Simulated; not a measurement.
# BaNiLu2O5, a composed functional: a self-consistent calculation at fixed positions

Program: an electronic-structure code (development build), plane waves with its own PAW datasets. The cell is a known structure type with other elements put in, then strained and with its atoms displaced. It was generated, and needn't be a real material.

## Input

Lengths are in Å, energies in eV and positions fractional. Keys for the starting density, mixing and convergence are left out.

```yaml
crystal:
  lattice:
    - [0.014155, 5.664662, 0.080842]
    - [3.65081, 0.009103, 0.001032]
    - [1.830908, 2.757565, -5.490288]
  atoms:
    - { symbol: Ba, position: [0.032767, 0.008706, 0.962992] }
    - { symbol: Ni, position: [0.486316, 0.517714, 0.986315] }
    - { symbol: Lu, position: [0.694049, 0.219758, 0.622935] }
    - { symbol: Lu, position: [0.289483, 0.79458, 0.420433] }
    - { symbol: O, position: [0.104068, 0.361955, 0.304852] }
    - { symbol: O, position: [0.596859, 0.365549, 0.282542] }
    - { symbol: O, position: [0.875078, 0.609437, 0.750983] }
    - { symbol: O, position: [0.395465, 0.683759, 0.710782] }
    - { symbol: O, position: [0.509925, 0.031989, 0.992647] }
kpoints:
  mp_grid: { grid: [4, 5, 3], shift: [0.5, 0.5, 0.0] }
magnetization:
  spin_polarized: false
scf:
  occupations: { method: fermi_dirac }
  lower_state_search: "off"
hamiltonian:
  pseudopotentials: { kind: paw }
  xc: { exchange: { pbe: 0.58, rpw86: 0.42 }, correlation: lda }
basis:
  ecutwfc: 420
```

## Result

- Free energy: -44506.6459 eV per cell, -4945.1829 eV per atom (its zero depends on the PAW datasets)
- Energy extrapolated to zero smearing: -44506.5755 eV per cell
- Valence electrons: 108
- k-points at the start of the run: 30
- Spin: not polarised

Electrons near each atom are the smooth valence density's integral over a sphere (radii in Å: Ba 1.40, Ni 1.38, Lu 1.40, O 0.95). The spheres may overlap, only waves up to 11 Å⁻¹ are summed, and the values aren't ionic charges.

| Atom | Electrons |
|---|---|
| Ba 1 | 7.49 |
| Ni 2 | 18.62 |
| Lu 3 | 23.19 |
| Lu 4 | 23.05 |
| O 5 | 5.71 |
| O 6 | 5.68 |
| O 7 | 5.77 |
| O 8 | 5.81 |
| O 9 | 5.94 |

Long-wave Fourier components of the smooth valence density, as its integral over the cell times exp(-iG·r), in electrons:

| h k l | d, Å | Re | Im |
|---|---|---|---|
| 0 0 1 | 5.529 | -10.4 | 8.23 |
| 1 0 0 | 5.100 | -28.3 | -2.66 |
| 1 0 1 | 4.983 | -28.9 | 0.05 |
| 0 1 0 | 3.467 | -8.83 | 0.13 |
| 0 1 1 | 3.466 | -3.48 | -0.76 |
| 1 0 -1 | 3.131 | 13.9 | 5.39 |
| 1 1 1 | 3.075 | -19.5 | 6.06 |
| 1 -1 0 | 3.062 | -23.7 | -1.95 |
| 1 0 2 | 3.050 | 13.7 | -7.51 |
| 2 0 1 | 2.831 | 35.8 | 1.20 |
| 0 0 2 | 2.765 | 13.6 | 3.92 |
| 1 1 0 | 2.706 | 38.8 | -2.12 |
| 1 -1 -1 | 2.696 | 35.3 | 5.81 |
| 1 1 2 | 2.670 | 33.7 | -3.92 |

This state isn't known to be the ground state.
